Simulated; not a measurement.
# Sc3SnSi, a composed functional: a self-consistent calculation at fixed positions

Program: an electronic-structure code (development build), plane waves with its own PAW datasets. The cell is a known structure type with other elements put in, at an estimated volume, with no exact symmetry. It was generated, and needn't be a real material.

## Input

Lengths are in Å, energies in eV and positions fractional. Keys for the starting density, mixing and convergence are left out.

```yaml
crystal:
  lattice:
    - [4.67076004, -0.00386028, 0.00825319]
    - [-0.00386028, 4.57047661, -0.04422188]
    - [0.00825319, -0.04422188, 4.78528744]
  atoms:
    - { symbol: Sc, position: [0.015221, 0.496718, 0.501873] }
    - { symbol: Sc, position: [0.495291, 0.0009, 0.51808] }
    - { symbol: Sc, position: [0.504151, 0.502714, 0.012248] }
    - { symbol: Sn, position: [0.98424, 0.992919, 0.00488] }
    - { symbol: Si, position: [0.497954, 0.497431, 0.50384] }
kpoints:
  mp_grid: { grid: [4, 4, 4], shift: [0.5, 0.5, 0.5] }
magnetization:
  spin_polarized: false
scf:
  occupations: { method: fermi_dirac }
  lower_state_search: "off"
hamiltonian:
  pseudopotentials: { kind: paw }
  xc: { exchange: { slater: 0.34, pbe: 0.66 }, correlation: pbesol }
basis:
  ecutwfc: 420
```

## Result

- Free energy: -12938.2916 eV per cell, -2587.6583 eV per atom (its zero depends on the PAW datasets)
- Energy extrapolated to zero smearing: -12938.2542 eV per cell
- Valence electrons: 51
- k-points at the start of the run: 32
- Spin: not polarised

Electrons near each atom are the smooth valence density's integral over a sphere (radii in Å: Sc 1.40, Sn 1.40, Si 1.40). The spheres may overlap, only waves up to 11 Å⁻¹ are summed, and the values aren't ionic charges.

| Atom | Electrons |
|---|---|
| Sc 1 | 9.86 |
| Sc 2 | 9.92 |
| Sc 3 | 9.78 |
| Sn 4 | 12.27 |
| Si 5 | 4.36 |

Long-wave Fourier components of the smooth valence density, as its integral over the cell times exp(-iG·r), in electrons:

| h k l | d, Å | Re | Im |
|---|---|---|---|
| 0 0 1 | 4.785 | -0.15 | 0.14 |
| 1 0 0 | 4.671 | -0.23 | 0.20 |
| 0 1 0 | 4.570 | -0.11 | 0.36 |
| 1 0 1 | 3.348 | 3.74 | 1.49 |
| 1 0 -1 | 3.337 | 3.57 | 2.45 |
| 0 1 -1 | 3.336 | 3.69 | -0.20 |
| 0 1 1 | 3.274 | 3.65 | 1.62 |
| 1 -1 0 | 3.269 | 3.58 | 0.97 |
| 1 1 0 | 3.264 | 3.46 | 1.37 |
| 1 -1 1 | 2.720 | 23.9 | -1.51 |
| 1 1 -1 | 2.710 | 23.7 | 1.84 |
| 1 1 1 | 2.682 | 23.6 | -0.90 |
| 1 -1 -1 | 2.679 | 23.5 | 1.24 |
| 0 0 2 | 2.392 | 21.9 | -2.44 |

This state isn't known to be the ground state.
